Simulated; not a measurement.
# W2Zn2O8, BLYP: a self-consistent calculation at fixed positions

Program: an electronic-structure code (development build), plane waves with its own PAW datasets. The cell matches entry 1520641 of the Crystallography Open Database, at 0.975 times its volume per atom.

## Input

Lengths are in Å, energies in eV and positions fractional. Keys for the starting density, mixing and convergence are left out.

```yaml
crystal:
  lattice:
    - [4.65873763, 0.0, 0.0]
    - [0.0, 5.68069329, 0.0]
    - [-0.05254044, 0.0, 4.89453999]
  atoms:
    - { symbol: W, position: [0.0, 0.18258, 0.25] }
    - { symbol: W, position: [0.0, 0.81742, 0.75] }
    - { symbol: Zn, position: [0.5, 0.684, 0.25] }
    - { symbol: Zn, position: [0.5, 0.316, 0.75] }
    - { symbol: O, position: [0.2169, 0.1051, 0.9363] }
    - { symbol: O, position: [0.7831, 0.1051, 0.5637] }
    - { symbol: O, position: [0.7831, 0.8949, 0.0637] }
    - { symbol: O, position: [0.2169, 0.8949, 0.4363] }
    - { symbol: O, position: [0.2565, 0.3777, 0.3996] }
    - { symbol: O, position: [0.7435, 0.3777, 0.1004] }
    - { symbol: O, position: [0.7435, 0.6223, 0.6004] }
    - { symbol: O, position: [0.2565, 0.6223, 0.8996] }
kpoints:
  mp_grid: { grid: [4, 3, 4], shift: [0.0, 0.0, 0.5] }
magnetization:
  spin_polarized: false
scf:
  occupations: { method: fermi_dirac, width: 0.0157 }
  lower_state_search: "off"
hamiltonian:
  pseudopotentials: { kind: paw }
  xc: blyp
basis:
  ecutwfc: 420
```

## Result

- Free energy: -32033.9323 eV per cell, -2669.4944 eV per atom (its zero depends on the PAW datasets)
- Energy extrapolated to zero smearing: -32033.9323 eV per cell
- Valence electrons: 100
- k-points at the start of the run: 16
- Spin: not polarised

Electrons near each atom are the smooth valence density's integral over a sphere (radii in Å: W 1.40, Zn 1.40, O 0.95). The spheres may overlap, only waves up to 11 Å⁻¹ are summed, and the values aren't ionic charges.

| Atom | Electrons |
|---|---|
| W 1 | 13.73 |
| W 2 | 13.73 |
| Zn 3 | 11.54 |
| Zn 4 | 11.54 |
| O 5 | 5.83 |
| O 6 | 5.83 |
| O 7 | 5.83 |
| O 8 | 5.83 |
| O 9 | 5.82 |
| O 10 | 5.82 |
| O 11 | 5.82 |
| O 12 | 5.82 |

Long-wave Fourier components of the smooth valence density, as its integral over the cell times exp(-iG·r), in electrons:

| h k l | d, Å | Re | Im |
|---|---|---|---|
| 0 1 0 | 5.681 | 2.27 | 0.00 |
| 1 0 0 | 4.659 | 3.76 | 0.00 |
| 0 1 1 | 3.708 | -2.30 | 0.00 |
| 0 1 -1 | 3.708 | 2.30 | 0.00 |
| 1 1 0 | 3.602 | 18.0 | 0.00 |
| 1 -1 0 | 3.602 | 18.0 | 0.00 |
| 1 1 -1 | 2.913 | 26.6 | 0.00 |
| 1 -1 -1 | 2.913 | -26.6 | 0.00 |
| 1 1 1 | 2.890 | -26.2 | 0.00 |
| 1 -1 1 | 2.890 | 26.2 | 0.00 |
| 0 2 0 | 2.840 | -15.1 | 0.00 |
| 0 2 1 | 2.457 | -4.49 | 0.00 |
| 0 2 -1 | 2.457 | 4.49 | 0.00 |
| 0 0 2 | 2.447 | -10.6 | 0.00 |

This state isn't known to be the ground state.
